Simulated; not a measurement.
# Ti2O4, r2SCAN: a self-consistent calculation at fixed positions

Program: an electronic-structure code (development build), plane waves with its own PAW datasets. The cell is strained, with displaced atoms. It was generated, and needn't be a real material.

## Input

Lengths are in Å, energies in eV and positions fractional. Keys for the starting density, mixing and convergence are left out.

```yaml
crystal:
  lattice:
    - [-1.86984053, 1.81700517, 4.6741375]
    - [1.77173926, -1.87917644, 4.65985618]
    - [1.88881562, 1.89815153, -4.69884911]
  atoms:
    - { symbol: Ti, position: [0.99971231, 0.00258273, 0.0029038], spin: 1.0 }
    - { symbol: Ti, position: [0.75709384, 0.24965427, 0.51079959], spin: 1.0 }
    - { symbol: O, position: [0.17575562, 0.17254427, 0.99623257], spin: 0.0 }
    - { symbol: O, position: [0.91760953, 0.43032657, 0.49577807], spin: 0.0 }
    - { symbol: O, position: [0.58405009, 0.07786045, 0.51291394], spin: 0.0 }
    - { symbol: O, position: [0.82741431, 0.82748092, 0.00719049], spin: 0.0 }
kpoints:
  mp_grid: { grid: [5, 5, 7], shift: [0.5, 0.0, 0.5] }
magnetization:
  spin_polarized: true
scf:
  occupations: { method: fermi_dirac, width: 0.039 }
hamiltonian:
  pseudopotentials: { kind: paw }
  xc: r2scan
basis:
  ecutwfc: 500
```

## Result

- Free energy: -7285.8628 eV per cell, -1214.3105 eV per atom (its zero depends on the PAW datasets)
- Energy extrapolated to zero smearing: -7285.8628 eV per cell
- Valence electrons: 48
- k-points at the start of the run: 88
- Spin: collinear, with every site's spin moment under 0.01 μB

Electrons near each atom are the smooth valence density's integral over a sphere (radii in Å: Ti 1.40, O 0.95). The spheres may overlap, only waves up to 11 Å⁻¹ are summed, and the values aren't ionic charges.

| Atom | Electrons |
|---|---|
| Ti 1 | 13.61 |
| Ti 2 | 13.64 |
| O 3 | 6.02 |
| O 4 | 6.02 |
| O 5 | 6.04 |
| O 6 | 6.03 |

Long-wave Fourier components of the smooth valence density, as its integral over the cell times exp(-iG·r), in electrons:

| h k l | d, Å | Re | Im |
|---|---|---|---|
| 1 1 -1 | 4.666 | -0.03 | -0.23 |
| 0 1 -1 | 3.467 | 11.7 | 11.9 |
| 1 0 0 | 3.436 | 12.8 | 12.7 |
| 1 0 -1 | 3.432 | 12.3 | -12.1 |
| 0 1 0 | 3.383 | 12.2 | -12.3 |
| 0 0 1 | 2.620 | 0.02 | 0.46 |
| 1 -1 0 | 2.594 | 0.02 | 0.14 |
| 1 2 -2 | 2.401 | -1.09 | 1.58 |
| 2 1 -2 | 2.395 | -1.81 | -1.58 |
| 2 1 -1 | 2.370 | -1.72 | 1.83 |
| 1 2 -1 | 2.346 | -2.07 | -1.73 |
| 2 2 -2 | 2.333 | 7.07 | 0.34 |
| 1 1 -2 | 2.309 | 2.06 | 0.49 |
| 2 0 -1 | 2.273 | 2.87 | -0.02 |

This state isn't known to be the ground state.
